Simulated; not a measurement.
# FSb2Cl6, PBE: a self-consistent calculation at fixed positions

Program: an electronic-structure code (development build), plane waves with its own PAW datasets. The cell is a known structure type with other elements put in, then strained and with its atoms displaced. It was generated, and needn't be a real material.

## Input

Lengths are in Å, energies in eV and positions fractional. Keys for the starting density, mixing and convergence are left out.

```yaml
crystal:
  lattice:
    - [-0.000726, 4.846545, 4.845792]
    - [4.848143, -0.000242, 4.845307]
    - [4.848886, 4.846804, -0.000985]
  atoms:
    - { symbol: F, position: [0.995033, 0.992585, 0.967231] }
    - { symbol: Sb, position: [0.224409, 0.307544, 0.252178] }
    - { symbol: Sb, position: [0.828811, 0.712836, 0.692376] }
    - { symbol: Cl, position: [0.770267, 0.276281, 0.240512] }
    - { symbol: Cl, position: [0.237531, 0.785418, 0.25184] }
    - { symbol: Cl, position: [0.239937, 0.779514, 0.713245] }
    - { symbol: Cl, position: [0.757902, 0.198758, 0.796278] }
    - { symbol: Cl, position: [0.259667, 0.312453, 0.726827] }
    - { symbol: Cl, position: [0.728433, 0.745678, 0.255751] }
kpoints:
  mp_grid: { grid: [3, 3, 3], shift: [0.0, 0.0, 0.0] }
magnetization:
  spin_polarized: false
scf:
  occupations: { method: fermi_dirac }
  lower_state_search: "off"
hamiltonian:
  pseudopotentials: { kind: paw }
  xc: pbe
basis:
  ecutwfc: 420
```

## Result

- Free energy: -20250.0464 eV per cell, -2250.0052 eV per atom (its zero depends on the PAW datasets)
- Energy extrapolated to zero smearing: -20249.8968 eV per cell
- Valence electrons: 79
- k-points at the start of the run: 14
- Spin: not polarised

Electrons near each atom are the smooth valence density's integral over a sphere (radii in Å: F 0.96, Sb 1.40, Cl 1.28). The spheres may overlap, only waves up to 11 Å⁻¹ are summed, and the values aren't ionic charges.

| Atom | Electrons |
|---|---|
| F 1 | 6.53 |
| Sb 2 | 12.47 |
| Sb 3 | 12.47 |
| Cl 4 | 6.04 |
| Cl 5 | 6.03 |
| Cl 6 | 6.03 |
| Cl 7 | 6.01 |
| Cl 8 | 6.04 |
| Cl 9 | 6.03 |

Long-wave Fourier components of the smooth valence density, as its integral over the cell times exp(-iG·r), in electrons:

| h k l | d, Å | Re | Im |
|---|---|---|---|
| 0 0 1 | 5.598 | 1.38 | -0.08 |
| 1 0 0 | 5.598 | 15.0 | -1.24 |
| 0 1 0 | 5.597 | 0.13 | 1.33 |
| 1 1 1 | 5.596 | 4.81 | 1.93 |
| 0 1 1 | 4.849 | -3.56 | -2.84 |
| 1 0 1 | 4.847 | -5.54 | 4.92 |
| 1 1 0 | 4.846 | -5.17 | 5.67 |
| 1 0 -1 | 3.428 | 13.1 | -3.65 |
| 1 1 2 | 3.428 | 15.3 | 5.70 |
| 1 -1 0 | 3.428 | 13.4 | -0.82 |
| 1 2 1 | 3.427 | 15.0 | 3.37 |
| 0 1 -1 | 3.427 | 17.0 | -7.64 |
| 2 1 1 | 3.427 | 15.8 | -2.29 |
| 0 1 2 | 2.924 | 16.2 | 5.25 |

This state isn't known to be the ground state.
